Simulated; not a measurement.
# Al2N2, PBE: a self-consistent calculation at fixed positions

Program: an electronic-structure code (development build), plane waves with its own PAW datasets. The cell is strained, with displaced atoms. It was generated, and needn't be a real material.

## Input

Lengths are in Å, energies in eV and positions fractional. Keys for the starting density, mixing and convergence are left out.

```yaml
crystal:
  lattice:
    - [1.652631, 2.604847, -0.003086]
    - [-1.501125, 2.517374, 0.004659]
    - [-0.012647, 0.001483, 5.067029]
  atoms:
    - { symbol: Al, position: [0.260779, 0.394769, 0.030931] }
    - { symbol: Al, position: [0.666951, 0.658172, 0.491385] }
    - { symbol: "N", position: [0.439366, 0.277409, 0.371332] }
    - { symbol: "N", position: [0.715151, 0.608052, 0.859269] }
kpoints:
  mp_grid: { grid: [6, 7, 4], shift: [0.5, 0.5, 0.0] }
magnetization:
  spin_polarized: false
scf:
  occupations: { method: fermi_dirac }
  lower_state_search: "off"
hamiltonian:
  pseudopotentials: { kind: paw }
  xc: pbe
basis:
  ecutwfc: 420
```

## Result

- Free energy: -1846.4427 eV per cell, -461.6107 eV per atom (its zero depends on the PAW datasets)
- Energy extrapolated to zero smearing: -1846.4427 eV per cell
- Valence electrons: 16
- k-points at the start of the run: 84
- Spin: not polarised

Electrons near each atom are the smooth valence density's integral over a sphere (radii in Å: Al 1.40, N 1.02). The spheres may overlap, only waves up to 11 Å⁻¹ are summed, and the values aren't ionic charges.

| Atom | Electrons |
|---|---|
| Al 1 | 3.55 |
| Al 2 | 4.04 |
| N 3 | 5.32 |
| N 4 | 5.12 |

Long-wave Fourier components of the smooth valence density, as its integral over the cell times exp(-iG·r), in electrons:

| h k l | d, Å | Re | Im |
|---|---|---|---|
| 0 0 1 | 5.067 | -0.24 | -0.10 |
| 1 0 0 | 2.753 | -4.11 | 2.02 |
| 0 1 0 | 2.616 | -3.35 | -1.17 |
| 1 1 0 | 2.558 | -2.21 | 0.31 |
| 0 0 2 | 2.534 | -0.40 | 6.11 |
| 1 0 -1 | 2.423 | 4.57 | 0.77 |
| 1 0 1 | 2.415 | -1.37 | 3.88 |
| 0 1 1 | 2.329 | -4.37 | 1.58 |
| 0 1 -1 | 2.320 | 2.25 | 4.14 |
| 1 1 1 | 2.284 | 3.37 | -3.75 |
| 1 1 -1 | 2.283 | -4.13 | -2.73 |
| 1 0 -2 | 1.868 | 1.18 | 1.83 |
| 1 0 2 | 1.861 | -0.77 | -2.32 |
| 0 1 2 | 1.824 | 1.09 | -1.79 |

This state isn't known to be the ground state.
